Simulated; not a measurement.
# SiBaF6, RPBE: a self-consistent calculation at fixed positions

Program: an electronic-structure code (development build), plane waves with its own PAW datasets. The cell is a slab in vacuum. It was generated, and needn't be a real material.

## Input

Lengths are in Å, energies in eV and positions fractional. Keys for the starting density, mixing and convergence are left out.

```yaml
crystal:
  lattice:
    - [4.873671, 0.0, 0.0]
    - [-0.705159, 4.808228, 0.0]
    - [0.0, 0.0, 12.860116]
  atoms:
    - { symbol: Si, position: [0.932325, 0.958087, 0.137483] }
    - { symbol: Ba, position: [0.356713, 0.326426, 0.323309] }
    - { symbol: F, position: [0.673371, 0.681506, 0.172691] }
    - { symbol: F, position: [0.075034, 0.720443, 0.047027] }
    - { symbol: F, position: [0.720814, 0.060681, 0.053356] }
    - { symbol: F, position: [0.205202, 0.196934, 0.103365] }
    - { symbol: F, position: [0.139641, 0.802987, 0.228447] }
    - { symbol: F, position: [0.810223, 0.157654, 0.232236] }
kpoints:
  mp_grid: { grid: [4, 4, 1], shift: [0.5, 0.5, 0.0] }
magnetization:
  spin_polarized: false
scf:
  occupations: { method: methfessel_paxton, width: 0.0434 }
  lower_state_search: "off"
hamiltonian:
  pseudopotentials: { kind: paw }
  xc: rpbe
basis:
  ecutwfc: 420
```

## Result

- Free energy: -11466.9745 eV per cell, -1433.3718 eV per atom (its zero depends on the PAW datasets)
- Energy extrapolated to zero smearing: -11466.9746 eV per cell
- Valence electrons: 56
- k-points at the start of the run: 8
- Spin: not polarised

Electrons near each atom are the smooth valence density's integral over a sphere (radii in Å: Si 1.40, Ba 1.40, F 0.96). The spheres may overlap, only waves up to 11 Å⁻¹ are summed, and the values aren't ionic charges.

| Atom | Electrons |
|---|---|
| Si 1 | 7.11 |
| Ba 2 | 7.25 |
| F 3 | 6.75 |
| F 4 | 6.67 |
| F 5 | 6.80 |
| F 6 | 6.75 |
| F 7 | 6.75 |
| F 8 | 6.79 |

Long-wave Fourier components of the smooth valence density, as the integral over the cell of the density times exp(-iG·r), in electrons:

| h k l | d, Å | Re | Im |
|---|---|---|---|
| 0 0 1 | 12.860 | 22.6 | -39.3 |
| 0 0 2 | 6.430 | -9.07 | -20.2 |
| 1 0 0 | 4.822 | 7.98 | 0.08 |
| 0 1 0 | 4.808 | 9.01 | -0.33 |
| 1 0 1 | 4.515 | 7.92 | -0.76 |
| 1 0 -1 | 4.515 | 7.73 | 7.63 |
| 0 1 1 | 4.504 | 6.89 | -0.54 |
| 0 1 -1 | 4.504 | 8.78 | 9.52 |
| 0 0 3 | 4.287 | -1.67 | -3.32 |
| 1 0 2 | 3.858 | 6.06 | -7.89 |
| 1 0 -2 | 3.858 | -3.38 | 5.86 |
| 0 1 2 | 3.851 | 6.65 | -6.67 |
| 0 1 -2 | 3.851 | -3.85 | 7.60 |
| 1 -1 0 | 3.683 | 4.46 | -0.58 |

This state isn't known to be the ground state.
